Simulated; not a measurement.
# HgYCs2Cl6, CAM-B3LYP: a self-consistent calculation at fixed positions

Program: an electronic-structure code (development build), plane waves with its own PAW datasets. The cell is a known structure type with other elements put in, at an estimated volume. It was generated, and needn't be a real material.

## Input

Lengths are in Å, energies in eV and positions fractional. Keys for the starting density, mixing and convergence are left out.

```yaml
crystal:
  lattice:
    - [0.0, 5.438044, 5.438044]
    - [5.438044, 0.0, 5.438044]
    - [5.438044, 5.438044, 0.0]
  atoms:
    - { symbol: Hg, position: [0.0, 0.0, 0.0] }
    - { symbol: "Y", position: [0.5, 0.5, 0.5] }
    - { symbol: Cs, position: [0.25, 0.25, 0.25] }
    - { symbol: Cs, position: [0.75, 0.75, 0.75] }
    - { symbol: Cl, position: [0.7477, 0.2523, 0.2523] }
    - { symbol: Cl, position: [0.2523, 0.7477, 0.2523] }
    - { symbol: Cl, position: [0.2523, 0.7477, 0.7477] }
    - { symbol: Cl, position: [0.7477, 0.2523, 0.7477] }
    - { symbol: Cl, position: [0.2523, 0.2523, 0.7477] }
    - { symbol: Cl, position: [0.7477, 0.7477, 0.2523] }
kpoints:
  mp_grid: { grid: [2, 2, 2], shift: [0, 0, 0] }
magnetization:
  spin_polarized: false
scf:
  occupations: { method: fermi_dirac }
hamiltonian:
  pseudopotentials: { kind: paw }
  xc: cam_b3lyp
basis:
  ecutwfc: 420
```

## Result

The hybrid ran on the mesh above. Its free energy and density were then corrected to a 3×3×3 mesh, by adding the change that a BLYP run showed between the two meshes.

- Free energy: -35628.9719 eV per cell, -3562.8972 eV per atom (its zero depends on the PAW datasets)
- Valence electrons: 91
- k-points at the start of the run: 3
- Spin: not polarised

Electrons near each atom are the smooth valence density's integral over a sphere (radii in Å: Hg 1.40, Y 1.40, Cs 1.40, Cl 1.28). The spheres may overlap, only waves up to 11 Å⁻¹ are summed, and the values aren't ionic charges.

| Atom | Electrons |
|---|---|
| Hg 1 | 18.50 |
| Y 2 | 8.69 |
| Cs 3 | 6.66 |
| Cs 4 | 6.66 |
| Cl 5 | 6.25 |
| Cl 6 | 6.25 |
| Cl 7 | 6.25 |
| Cl 8 | 6.25 |
| Cl 9 | 6.25 |
| Cl 10 | 6.25 |

Long-wave Fourier components of the smooth valence density, as its integral over the cell times exp(-iG·r), in electrons:

| h k l | d, Å | Re | Im |
|---|---|---|---|
| 0 1 0 | 6.279 | 8.46 | 0.00 |
| 1 0 0 | 6.279 | 8.46 | 0.00 |
| 1 1 1 | 6.279 | 8.46 | 0.00 |
| 0 0 1 | 6.279 | 8.46 | 0.00 |
| 0 1 1 | 5.438 | 24.5 | 0.00 |
| 1 0 1 | 5.438 | 24.5 | 0.00 |
| 1 1 0 | 5.438 | 24.5 | 0.00 |
| 0 1 -1 | 3.845 | 20.7 | 0.00 |
| 1 0 -1 | 3.845 | 20.7 | 0.00 |
| 1 1 2 | 3.845 | 20.7 | 0.00 |
| 1 2 1 | 3.845 | 20.7 | 0.00 |
| 1 -1 0 | 3.845 | 20.7 | 0.00 |
| 2 1 1 | 3.845 | 20.7 | 0.00 |
| 0 2 1 | 3.279 | 7.87 | 0.00 |

This state isn't known to be the ground state.
